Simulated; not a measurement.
# PbPd3, r2SCAN with spin-orbit coupling: a self-consistent calculation at fixed positions

Program: an electronic-structure code (development build), plane waves with its own PAW datasets. The cell is strained, with displaced atoms. It was generated, and needn't be a real material.

## Input

Lengths are in Å, energies in eV and positions fractional. Keys for the starting density, mixing and convergence are left out.

```yaml
crystal:
  lattice:
    - [3.97802, 0.015517, -0.001146]
    - [0.015517, 4.038378, -0.038097]
    - [-0.001146, -0.038097, 4.025849]
  atoms:
    - { symbol: Pb, position: [0.011582, 0.01112, 0.001568] }
    - { symbol: Pd, position: [0.989277, 0.500919, 0.497416], spin: 1, spin_axis: [-0.00028, -0.00946, 0.99996] }
    - { symbol: Pd, position: [0.531114, 0.006285, 0.506251], spin: 1, spin_axis: [-0.00028, -0.00946, 0.99996] }
    - { symbol: Pd, position: [0.483749, 0.5116, 0.010472], spin: 1, spin_axis: [-0.00028, -0.00946, 0.99996] }
kpoints:
  mp_grid: { grid: [5, 5, 5], shift: [0.5, 0.0, 0.0] }
magnetization:
  noncollinear: true
  spin_orbit: true
scf:
  occupations: { method: fermi_dirac, width: 0.0781 }
hamiltonian:
  pseudopotentials: { kind: paw_fr }
  xc: r2scan
basis:
  ecutwfc: 500
```

## Result

- Free energy: -32823.9627 eV per cell, -8205.9907 eV per atom (its zero depends on the PAW datasets)
- Energy extrapolated to zero smearing: -32823.9537 eV per cell
- Valence electrons: 68
- k-points at the start of the run: 125
- Spin: spinor wavefunctions, with every site's spin moment under 0.01 μB

Electrons near each atom are the smooth valence density's integral over a sphere (radii in Å: Pb 1.40, Pd 1.40). The spheres may overlap, only waves up to 11 Å⁻¹ are summed, and the values aren't ionic charges.

| Atom | Electrons |
|---|---|
| Pb 1 | 12.25 |
| Pd 2 | 17.43 |
| Pd 3 | 17.43 |
| Pd 4 | 17.42 |

Long-wave Fourier components of the smooth valence density, as the integral over the cell of the density times exp(-iG·r), in electrons:

| h k l | d, Å | Re | Im |
|---|---|---|---|
| 0 1 0 | 4.038 | -4.48 | -0.12 |
| 0 0 1 | 4.025 | -4.49 | -0.69 |
| 1 0 0 | 3.978 | -4.18 | 1.53 |
| 0 1 -1 | 2.878 | -4.14 | -0.59 |
| 1 1 0 | 2.845 | -3.85 | 1.25 |
| 1 0 -1 | 2.830 | -4.08 | -4.62 |
| 1 0 1 | 2.829 | -4.38 | -4.53 |
| 0 1 1 | 2.824 | -3.97 | 1.98 |
| 1 -1 0 | 2.823 | -4.10 | 2.85 |
| 1 1 -1 | 2.338 | 32.7 | -1.22 |
| 1 -1 1 | 2.325 | 32.5 | -0.03 |
| 1 1 1 | 2.308 | 32.0 | -2.88 |
| 1 -1 -1 | 2.297 | 31.9 | 1.64 |
| 0 2 0 | 2.019 | 26.8 | -2.37 |

This state isn't known to be the ground state.
